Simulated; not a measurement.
# YSi2O8La3, r2SCAN: a self-consistent calculation at fixed positions

Program: an electronic-structure code (development build), plane waves with its own PAW datasets. The cell is a known structure type with other elements put in, then strained and with its atoms displaced. It was generated, and needn't be a real material.

## Input

Lengths are in Å, energies in eV and positions fractional. Keys for the starting density, mixing and convergence are left out.

```yaml
crystal:
  lattice:
    - [5.724511, 0.007223, 0.001847]
    - [-2.856001, 4.985855, -0.004045]
    - [0.002392, -0.00467, 7.390584]
  atoms:
    - { symbol: "Y", position: [0.973335, 0.995941, 0.49167] }
    - { symbol: Si, position: [0.66426, 0.275272, 0.746539] }
    - { symbol: Si, position: [0.384704, 0.644704, 0.271651] }
    - { symbol: O, position: [0.646087, 0.30458, 0.937216] }
    - { symbol: O, position: [0.319721, 0.655637, 0.057013] }
    - { symbol: O, position: [0.369603, 0.230971, 0.714254] }
    - { symbol: O, position: [0.78821, 0.137871, 0.665219] }
    - { symbol: O, position: [0.831565, 0.670129, 0.667025] }
    - { symbol: O, position: [0.16485, 0.374663, 0.324684] }
    - { symbol: O, position: [0.183552, 0.832517, 0.302045] }
    - { symbol: O, position: [0.666564, 0.822508, 0.329207] }
    - { symbol: La, position: [0.667322, 0.326501, 0.284658] }
    - { symbol: La, position: [0.320009, 0.657222, 0.708832] }
    - { symbol: La, position: [0.985399, 0.977849, 0.998074] }
kpoints:
  mp_grid: { grid: [4, 4, 3], shift: [0.0, 0.0, 0.0] }
magnetization:
  spin_polarized: false
scf:
  occupations: { method: fermi_dirac, width: 0.0276 }
  lower_state_search: "off"
hamiltonian:
  pseudopotentials: { kind: paw }
  xc: r2scan
basis:
  ecutwfc: 500
```

## Result

- Free energy: -28491.3847 eV per cell, -2035.0989 eV per atom (its zero depends on the PAW datasets)
- Energy extrapolated to zero smearing: -28491.3729 eV per cell
- Valence electrons: 100
- k-points at the start of the run: 26
- Spin: not polarised

Electrons near each atom are the smooth valence density's integral over a sphere (radii in Å: Y 1.40, Si 1.40, O 0.95, La 1.40). The spheres may overlap, only waves up to 11 Å⁻¹ are summed, and the values aren't ionic charges.

| Atom | Electrons |
|---|---|
| Y 1 | 9.52 |
| Si 2 | 8.67 |
| Si 3 | 7.98 |
| O 4 | 5.98 |
| O 5 | 5.77 |
| O 6 | 5.86 |
| O 7 | 6.07 |
| O 8 | 5.70 |
| O 9 | 5.96 |
| O 10 | 5.68 |
| O 11 | 6.06 |
| La 12 | 8.23 |
| La 13 | 8.21 |
| La 14 | 8.16 |

Long-wave Fourier components of the smooth valence density, as its integral over the cell times exp(-iG·r), in electrons:

| h k l | d, Å | Re | Im |
|---|---|---|---|
| 0 0 1 | 7.391 | -8.54 | -0.39 |
| 0 1 0 | 4.989 | 3.78 | 0.82 |
| 1 0 0 | 4.971 | 2.24 | 2.63 |
| 1 -1 0 | 4.960 | 4.09 | 2.74 |
| 0 1 -1 | 4.138 | -10.9 | -1.86 |
| 0 1 1 | 4.133 | 1.33 | -0.67 |
| 1 0 -1 | 4.125 | -1.62 | -1.22 |
| 1 0 1 | 4.125 | -10.9 | -5.54 |
| 1 -1 1 | 4.121 | -1.38 | -2.89 |
| 1 -1 -1 | 4.116 | -10.9 | -4.29 |
| 0 0 2 | 3.695 | -12.4 | 1.48 |
| 0 1 -2 | 2.971 | 4.86 | 0.38 |
| 0 1 2 | 2.968 | 12.3 | 2.30 |
| 1 0 -2 | 2.966 | 9.78 | 3.42 |

This state isn't known to be the ground state.
